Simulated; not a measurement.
# O4IrClBi2, PBEsol with spin-orbit coupling: a self-consistent calculation at fixed positions

Program: an electronic-structure code (development build), plane waves with its own PAW datasets. The cell is a crystal's, with a point defect. It was generated, and needn't be a real material.

## Input

Lengths are in Å, energies in eV and positions fractional. Keys for the starting density, mixing and convergence are left out.

```yaml
crystal:
  lattice:
    - [3.721965, 0.006698, -0.015215]
    - [0.006698, 3.61112, -0.072463]
    - [-0.034954, -0.166475, 8.406076]
  atoms:
    - { symbol: O, position: [0.523035, 0.970541, 0.841008] }
    - { symbol: O, position: [0.990571, 0.436648, 0.812572] }
    - { symbol: O, position: [0.573551, 0.961077, 0.136899] }
    - { symbol: O, position: [0.005734, 0.503621, 0.175904] }
    - { symbol: Ir, position: [0.015653, 0.004834, 0.995166], spin: 1, spin_axis: [-0.00416, -0.0198, 0.9998] }
    - { symbol: Cl, position: [0.021862, 0.992777, 0.508938] }
    - { symbol: Bi, position: [0.462648, 0.501179, 0.723159] }
    - { symbol: Bi, position: [0.481106, 0.564667, 0.257062] }
kpoints:
  mp_grid: { grid: [5, 5, 2], shift: [0.5, 0.0, 0.0] }
magnetization:
  noncollinear: true
  spin_orbit: true
scf:
  occupations: { method: fermi_dirac }
hamiltonian:
  pseudopotentials: { kind: paw_fr }
  xc: pbesol
basis:
  ecutwfc: 420
```

## Result

- Free energy: -39690.6635 eV per cell, -4961.3329 eV per atom (its zero depends on the PAW datasets)
- Energy extrapolated to zero smearing: -39690.6095 eV per cell
- Valence electrons: 78
- k-points at the start of the run: 50
- Spin: spinor wavefunctions
- Total spin moment of the cell: about (1.1, 0.4, 0.9) μB

Electrons near each atom are the smooth valence density's integral over a sphere (radii in Å: O 0.95, Ir 1.40, Cl 1.28, Bi 1.40). The spheres may overlap, only waves up to 11 Å⁻¹ are summed, and the values aren't ionic charges. The spin moments are the program's own, under a smooth weight round each atom that overlaps its neighbours', so an atom can show some of a neighbour's spin and they needn't add up to the total.

| Atom | Electrons | Spin moment (x, y, z), μB |
|---|---|---|
| O 1 | 5.76 | 0.06, 0.02, 0.06 |
| O 2 | 5.77 | 0.13, 0.05, 0.11 |
| O 3 | 5.86 | 0.07, 0.02, 0.06 |
| O 4 | 5.81 | 0.13, 0.04, 0.10 |
| Ir 5 | 15.68 | 0.62, 0.22, 0.53 |
| Cl 6 | 6.21 | 0.01, 0.00, 0.01 |
| Bi 7 | 13.40 | 0.01, 0.01, 0.01 |
| Bi 8 | 13.65 | 0.02, 0.01, 0.01 |

Long-wave Fourier components of the smooth valence density, as its integral over the cell times exp(-iG·r), in electrons:

| h k l | d, Å | Re | Im |
|---|---|---|---|
| 0 0 1 | 8.401 | 18.0 | 1.33 |
| 0 0 2 | 4.200 | -12.2 | -3.18 |
| 1 0 0 | 3.722 | -2.00 | -2.05 |
| 0 1 0 | 3.609 | -1.96 | 3.84 |
| 1 0 -1 | 3.413 | 5.83 | 1.38 |
| 1 0 1 | 3.393 | 9.11 | 1.90 |
| 0 1 -1 | 3.365 | 5.17 | -0.71 |
| 0 1 1 | 3.269 | 15.5 | 0.55 |
| 0 0 3 | 2.800 | -5.13 | -0.28 |
| 1 0 -2 | 2.797 | 22.4 | -1.01 |
| 0 1 -2 | 2.793 | 27.5 | -4.69 |
| 1 0 2 | 2.775 | 23.2 | 1.87 |
| 0 1 2 | 2.685 | 28.7 | 0.02 |
| 1 1 0 | 2.595 | 8.46 | -2.54 |

This state isn't known to be the ground state.
